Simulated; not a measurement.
# LuBi2O4Br, a composed functional: a self-consistent calculation at fixed positions

Program: an electronic-structure code (development build), plane waves with its own PAW datasets. The cell is strained, with displaced atoms. It was generated, and needn't be a real material.

## Input

Lengths are in Å, energies in eV and positions fractional. Keys for the starting density, mixing and convergence are left out.

```yaml
crystal:
  lattice:
    - [3.887327, 0.013752, 0.012717]
    - [0.013752, 3.828062, -0.046503]
    - [0.030197, -0.110422, 9.036675]
  atoms:
    - { symbol: Lu, position: [0.994852, 0.00801, 0.002427] }
    - { symbol: Bi, position: [0.503127, 0.503701, 0.730953] }
    - { symbol: Bi, position: [0.500554, 0.502094, 0.271967] }
    - { symbol: O, position: [0.498851, 0.995891, 0.857771] }
    - { symbol: O, position: [0.00264, 0.50324, 0.857034] }
    - { symbol: O, position: [0.486798, 0.009291, 0.138621] }
    - { symbol: O, position: [0.995885, 0.502703, 0.145981] }
    - { symbol: Br, position: [0.993443, 0.997758, 0.496184] }
kpoints:
  mp_grid: { grid: [5, 5, 2], shift: [0.5, 0.5, 0.5] }
magnetization:
  spin_polarized: false
scf:
  occupations: { method: fermi_dirac, width: 0.0639 }
  lower_state_search: "off"
hamiltonian:
  pseudopotentials: { kind: paw }
  xc: { exchange: r2scan, correlation: pbe }
basis:
  ecutwfc: 500
```

## Result

- Free energy: -44633.9475 eV per cell, -5579.2434 eV per atom (its zero depends on the PAW datasets)
- Energy extrapolated to zero smearing: -44633.9475 eV per cell
- Valence electrons: 86
- k-points at the start of the run: 25
- Spin: not polarised

Electrons near each atom are the smooth valence density's integral over a sphere (radii in Å: Lu 1.40, Bi 1.40, O 0.95, Br 1.40). The spheres may overlap, only waves up to 11 Å⁻¹ are summed, and the values aren't ionic charges.

| Atom | Electrons |
|---|---|
| Lu 1 | 22.97 |
| Bi 2 | 12.69 |
| Bi 3 | 12.67 |
| O 4 | 5.76 |
| O 5 | 5.75 |
| O 6 | 5.76 |
| O 7 | 5.76 |
| Br 8 | 6.14 |

Long-wave Fourier components of the smooth valence density, as its integral over the cell times exp(-iG·r), in electrons:

| h k l | d, Å | Re | Im |
|---|---|---|---|
| 0 0 1 | 9.034 | 28.4 | -0.46 |
| 0 0 2 | 4.517 | -0.09 | -0.02 |
| 1 0 0 | 3.887 | 4.23 | 0.61 |
| 0 1 0 | 3.827 | 4.20 | -0.54 |
| 1 0 1 | 3.579 | 17.1 | -0.38 |
| 1 0 -1 | 3.562 | 17.6 | 0.71 |
| 0 1 -1 | 3.555 | 18.1 | -0.77 |
| 0 1 1 | 3.494 | 17.2 | -1.28 |
| 0 0 3 | 3.011 | 3.96 | -1.21 |
| 1 0 2 | 2.956 | 34.2 | -0.02 |
| 0 1 -2 | 2.956 | 35.7 | -0.38 |
| 1 0 -2 | 2.937 | 34.2 | 1.14 |
| 0 1 2 | 2.885 | 34.0 | -1.80 |
| 1 1 0 | 2.737 | 15.7 | -0.71 |

This state isn't known to be the ground state.
